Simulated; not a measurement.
# TmNbO3, HSE06: a self-consistent calculation at fixed positions

Program: an electronic-structure code (development build), plane waves with its own PAW datasets. The cell is a known structure type with other elements put in, at an estimated volume. It was generated, and needn't be a real material.

## Input

Lengths are in Å, energies in eV and positions fractional. Keys for the starting density, mixing and convergence are left out.

```yaml
crystal:
  lattice:
    - [3.864971, 0.0, 0.0]
    - [0.0, 3.864971, 0.0]
    - [0.0, 0.0, 3.864971]
  atoms:
    - { symbol: Tm, position: [0.5, 0.5, 0.5], spin: 2.0 }
    - { symbol: Nb, position: [0.0, 0.0, 0.0], spin: 1.0 }
    - { symbol: O, position: [0.5, 0.0, 0.0] }
    - { symbol: O, position: [0.0, 0.5, 0.0] }
    - { symbol: O, position: [0.0, 0.0, 0.5] }
kpoints:
  mp_grid: { grid: [5, 5, 5], shift: [0, 0, 0] }
magnetization:
  spin_polarized: true
scf:
  occupations: { method: fermi_dirac, width: 0.0204 }
hamiltonian:
  pseudopotentials: { kind: paw }
  xc: hse06
basis:
  ecutwfc: 420
```

## Result

- Free energy: -19172.1195 eV per cell, -3834.4239 eV per atom (its zero depends on the PAW datasets)
- Energy extrapolated to zero smearing: -19172.1191 eV per cell
- Valence electrons: 54
- k-points at the start of the run: 10
- Spin: collinear
- Total spin moment of the cell: about 1.8 μB

Electrons near each atom are the smooth valence density's integral over a sphere (radii in Å: Tm 1.40, Nb 1.40, O 0.95). The spheres may overlap, only waves up to 11 Å⁻¹ are summed, and the values aren't ionic charges. The spin moments are the program's own, from other spheres that don't overlap.

| Atom | Electrons | Spin moment, μB |
|---|---|---|
| Tm 1 | 20.91 | 1.04 |
| Nb 2 | 12.68 | 0.30 |
| O 3 | 5.90 | 0.00 |
| O 4 | 5.90 | 0.00 |
| O 5 | 5.90 | 0.00 |

Long-wave Fourier components of the smooth valence density, as its integral over the cell times exp(-iG·r), in electrons:

| h k l | d, Å | Re | Im |
|---|---|---|---|
| 0 0 1 | 3.865 | -4.37 | 0.00 |
| 0 1 0 | 3.865 | -4.37 | 0.00 |
| 1 0 0 | 3.865 | -4.37 | 0.00 |
| 0 1 1 | 2.733 | 16.9 | 0.00 |
| 0 1 -1 | 2.733 | 16.9 | 0.00 |
| 1 0 1 | 2.733 | 16.9 | 0.00 |
| 1 0 -1 | 2.733 | 16.9 | 0.00 |
| 1 1 0 | 2.733 | 16.9 | 0.00 |
| 1 -1 0 | 2.733 | 16.9 | 0.00 |
| 1 1 1 | 2.231 | -19.1 | 0.00 |
| 1 1 -1 | 2.231 | -19.1 | 0.00 |
| 1 -1 1 | 2.231 | -19.1 | 0.00 |
| 1 -1 -1 | 2.231 | -19.1 | 0.00 |
| 0 0 2 | 1.933 | 23.6 | 0.00 |

This state isn't known to be the ground state. A hybrid can settle in a wrong state on a partly filled d or f shell, so these values are doubtful.
